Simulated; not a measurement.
# CoC2N2S2, PBE +U with spin-orbit coupling: a self-consistent calculation at fixed positions

Program: an electronic-structure code (development build), plane waves with its own PAW datasets. The cell matches entry 4330304 of the Crystallography Open Database, at 0.980 times its volume per atom.

## Input

Lengths are in Å, energies in eV and positions fractional. Keys for the starting density, mixing and convergence are left out.

```yaml
crystal:
  lattice:
    - [5.26275499, 1.85014702, 0.0]
    - [5.26275499, -1.85014702, 0.0]
    - [1.67409439, 0.0, -5.89178829]
  atoms:
    - { symbol: Co, position: [0.0, 0.0, 0.0], spin: 3, spin_axis: [0.91461, 0.36417, 0.1757] }
    - { symbol: C, position: [0.76443, 0.76443, 0.78138] }
    - { symbol: C, position: [0.23557, 0.23557, 0.21862] }
    - { symbol: "N", position: [0.86195, 0.86195, 0.82706] }
    - { symbol: "N", position: [0.13805, 0.13805, 0.17294] }
    - { symbol: S, position: [0.61852, 0.61852, 0.73194] }
    - { symbol: S, position: [0.38148, 0.38148, 0.26806] }
kpoints:
  mp_grid: { grid: [5, 5, 3], shift: [0.5, 0.5, 0.5] }
magnetization:
  noncollinear: true
  spin_orbit: true
scf:
  occupations: { method: fermi_dirac }
hamiltonian:
  pseudopotentials: { kind: paw_fr }
  xc: pbe
  hubbard:
    projectors: all-electron-ortho-atomic
    sites: [{ species: Co, l: d, u: 5.94, j: 0.91 }]
basis:
  ecutwfc: 420
```

## Result

- Free energy: -8197.4052 eV per cell, -1171.0579 eV per atom (its zero depends on the PAW datasets)
- Energy extrapolated to zero smearing: -8197.4052 eV per cell
- Valence electrons: 47
- k-points at the start of the run: 38
- Spin: spinor wavefunctions
- Total spin moment of the cell: about (0.0, 0.0, 2.9) μB

Electrons near each atom are the smooth valence density's integral over a sphere (radii in Å: Co 1.39, C 1.06, N 1.02, S 1.32). The spheres may overlap, only waves up to 11 Å⁻¹ are summed, and the values aren't ionic charges. The spin moments are the program's own, under a smooth weight round each atom that overlaps its neighbours', so an atom can show some of a neighbour's spin and they needn't add up to the total.

| Atom | Electrons | Spin moment (x, y, z), μB |
|---|---|---|
| Co 1 | 16.32 | 0.01, 0.01, 2.43 |
| C 2 | 4.98 | 0.00, 0.00, 0.04 |
| C 3 | 4.98 | 0.00, 0.00, 0.04 |
| N 4 | 5.44 | 0.00, 0.00, 0.12 |
| N 5 | 5.44 | 0.00, 0.00, 0.12 |
| S 6 | 5.71 | 0.00, 0.00, 0.07 |
| S 7 | 5.71 | 0.00, 0.00, 0.07 |

Eigenvalues of the Hubbard occupation matrices (spin and orbital together):

- Co 1 3d: 0.03 0.13 0.16 0.98 0.99 0.99 0.99 0.99 1.00 1.00

Long-wave Fourier components of the smooth valence density, as its integral over the cell times exp(-iG·r), in electrons:

| h k l | d, Å | Re | Im |
|---|---|---|---|
| 0 0 1 | 5.892 | 19.8 | 0.00 |
| 1 1 0 | 5.062 | 7.93 | 0.00 |
| 1 1 1 | 4.495 | 12.4 | 0.00 |
| 0 1 0 | 3.475 | 13.9 | 0.00 |
| 1 0 0 | 3.475 | 13.9 | 0.00 |
| 1 1 -1 | 3.407 | 12.7 | 0.00 |
| 0 1 1 | 3.124 | 2.32 | 0.00 |
| 1 0 1 | 3.124 | 2.32 | 0.00 |
| 0 0 2 | 2.946 | -0.25 | 0.00 |
| 1 1 2 | 2.916 | 9.65 | 0.00 |
| 0 1 -1 | 2.878 | 26.3 | 0.00 |
| 1 0 -1 | 2.878 | 26.3 | 0.00 |
| 2 2 1 | 2.597 | 13.7 | 0.00 |
| 2 2 0 | 2.531 | 5.28 | 0.00 |

This state isn't known to be the ground state.
